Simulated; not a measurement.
# Dy2Cs2Cd2W6, PBEsol: a self-consistent calculation at fixed positions

Program: an electronic-structure code (development build), plane waves with its own PAW datasets. The cell is a known structure type with other elements put in, at an estimated volume. It was generated, and needn't be a real material.

## Input

Lengths are in Å, energies in eV and positions fractional. Keys for the starting density, mixing and convergence are left out.

```yaml
crystal:
  lattice:
    - [3.972342, 0.0, 0.0]
    - [1.986171, -7.410811, 0.0]
    - [0.0, 0.0, -10.378526]
  atoms:
    - { symbol: Dy, position: [0.0, 0.0, 0.0] }
    - { symbol: Dy, position: [0.0, 0.0, 0.5] }
    - { symbol: Cs, position: [0.74261, 0.51478, 0.75] }
    - { symbol: Cs, position: [0.25739, 0.48522, 0.25] }
    - { symbol: Cd, position: [0.45829, 0.08342, 0.75] }
    - { symbol: Cd, position: [0.54171, 0.91658, 0.25] }
    - { symbol: W, position: [0.3798, 0.2404, 0.95469] }
    - { symbol: W, position: [0.6202, 0.7596, 0.45469] }
    - { symbol: W, position: [0.6202, 0.7596, 0.04531] }
    - { symbol: W, position: [0.3798, 0.2404, 0.54531] }
    - { symbol: W, position: [0.05976, 0.88048, 0.75] }
    - { symbol: W, position: [0.94024, 0.11952, 0.25] }
kpoints:
  mp_grid: { grid: [5, 3, 2], shift: [0.5, 0.5, 0.5] }
magnetization:
  spin_polarized: false
scf:
  occupations: { method: fermi_dirac }
  lower_state_search: "off"
hamiltonian:
  pseudopotentials: { kind: paw }
  xc: pbesol
basis:
  ecutwfc: 420
```

## Result

- Free energy: -110033.2423 eV per cell, -9169.4369 eV per atom (its zero depends on the PAW datasets)
- Energy extrapolated to zero smearing: -110032.5457 eV per cell
- Valence electrons: 182
- k-points at the start of the run: 8
- Spin: not polarised

Electrons near each atom are the smooth valence density's integral over a sphere (radii in Å: Dy 1.40, Cs 1.40, Cd 1.40, W 1.40). The spheres may overlap, only waves up to 11 Å⁻¹ are summed, and the values aren't ionic charges.

| Atom | Electrons |
|---|---|
| Dy 1 | 18.56 |
| Dy 2 | 18.56 |
| Cs 3 | 6.71 |
| Cs 4 | 6.71 |
| Cd 5 | 19.54 |
| Cd 6 | 19.54 |
| W 7 | 12.29 |
| W 8 | 12.29 |
| W 9 | 12.29 |
| W 10 | 12.29 |
| W 11 | 12.38 |
| W 12 | 12.38 |

Long-wave Fourier components of the smooth valence density, as its integral over the cell times exp(-iG·r), in electrons:

| h k l | d, Å | Re | Im |
|---|---|---|---|
| 0 1 0 | 7.411 | 75.5 | 0.00 |
| 0 1 1 | 6.031 | 13.9 | 0.00 |
| 0 1 -1 | 6.031 | -13.9 | 0.00 |
| 0 0 2 | 5.189 | 2.36 | 0.00 |
| 0 1 2 | 4.251 | 0.76 | 0.00 |
| 0 1 -2 | 4.251 | 0.76 | 0.00 |
| 1 0 0 | 3.837 | -10.2 | 0.00 |
| 1 1 0 | 3.837 | -10.2 | 0.00 |
| 0 2 0 | 3.705 | 18.2 | 0.00 |
| 1 0 1 | 3.599 | 12.8 | 0.00 |
| 1 0 -1 | 3.599 | -12.8 | 0.00 |
| 1 1 1 | 3.599 | -12.8 | 0.00 |
| 1 1 -1 | 3.599 | 12.8 | 0.00 |
| 0 2 1 | 3.490 | 11.1 | 0.00 |

This state isn't known to be the ground state.
